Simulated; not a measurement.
# Sr4O6Cl2Ti2, RPBE: a self-consistent calculation at fixed positions

Program: an electronic-structure code (development build), plane waves with its own PAW datasets. The cell is a known structure type with other elements put in, at an estimated volume. It was generated, and needn't be a real material.

## Input

Lengths are in Å, energies in eV and positions fractional. Keys for the starting density, mixing and convergence are left out.

```yaml
crystal:
  lattice:
    - [3.82493622, 0.0, 0.0]
    - [0.0, 3.82493622, 0.0]
    - [0.0, 0.0, 14.67289414]
  atoms:
    - { symbol: Sr, position: [0.25, 0.25, 0.34372] }
    - { symbol: Sr, position: [0.75, 0.75, 0.65628] }
    - { symbol: O, position: [0.75, 0.25, 0.2311] }
    - { symbol: O, position: [0.25, 0.75, 0.2311] }
    - { symbol: O, position: [0.25, 0.75, 0.7689] }
    - { symbol: O, position: [0.75, 0.25, 0.7689] }
    - { symbol: Cl, position: [0.75, 0.75, 0.4264] }
    - { symbol: Cl, position: [0.25, 0.25, 0.5736] }
    - { symbol: O, position: [0.75, 0.75, 0.0734] }
    - { symbol: O, position: [0.25, 0.25, 0.9266] }
    - { symbol: Sr, position: [0.25, 0.25, 0.09083] }
    - { symbol: Sr, position: [0.75, 0.75, 0.90917] }
    - { symbol: Ti, position: [0.75, 0.75, 0.2103] }
    - { symbol: Ti, position: [0.25, 0.25, 0.7897] }
kpoints:
  mp_grid: { grid: [5, 5, 2], shift: [0.5, 0.5, 0.5] }
magnetization:
  spin_polarized: false
scf:
  occupations: { method: gaussian, width: 0.0121 }
  lower_state_search: "off"
hamiltonian:
  pseudopotentials: { kind: paw }
  xc: rpbe
basis:
  ecutwfc: 420
```

## Result

- Free energy: -24815.7082 eV per cell, -1772.5506 eV per atom (its zero depends on the PAW datasets)
- Energy extrapolated to zero smearing: -24815.7072 eV per cell
- Valence electrons: 114
- k-points at the start of the run: 6
- Spin: not polarised

Electrons near each atom are the smooth valence density's integral over a sphere (radii in Å: Sr 1.40, O 0.95, Cl 1.28, Ti 1.40). The spheres may overlap, only waves up to 11 Å⁻¹ are summed, and the values aren't ionic charges.

| Atom | Electrons |
|---|---|
| Sr 1 | 8.15 |
| Sr 2 | 8.15 |
| O 3 | 5.79 |
| O 4 | 5.79 |
| O 5 | 5.79 |
| O 6 | 5.79 |
| Cl 7 | 6.30 |
| Cl 8 | 6.30 |
| O 9 | 5.67 |
| O 10 | 5.67 |
| Sr 11 | 8.12 |
| Sr 12 | 8.12 |
| Ti 13 | 12.03 |
| Ti 14 | 12.03 |

Long-wave Fourier components of the smooth valence density, as its integral over the cell times exp(-iG·r), in electrons:

| h k l | d, Å | Re | Im |
|---|---|---|---|
| 0 0 1 | 14.673 | 12.6 | 0.00 |
| 0 0 2 | 7.336 | -26.4 | 0.00 |
| 0 0 3 | 4.891 | -8.83 | 0.00 |
| 0 1 1 | 3.701 | 8.89 | 0.00 |
| 0 1 -1 | 3.701 | -8.89 | 0.00 |
| 1 0 1 | 3.701 | 8.89 | 0.00 |
| 1 0 -1 | 3.701 | -8.89 | 0.00 |
| 0 0 4 | 3.668 | 6.26 | 0.00 |
| 0 1 2 | 3.392 | 8.95 | 0.00 |
| 0 1 -2 | 3.392 | -8.95 | 0.00 |
| 1 0 2 | 3.392 | 8.95 | 0.00 |
| 1 0 -2 | 3.392 | -8.95 | 0.00 |
| 0 1 3 | 3.013 | -5.71 | 0.00 |
| 0 1 -3 | 3.013 | 5.71 | 0.00 |

This state isn't known to be the ground state.
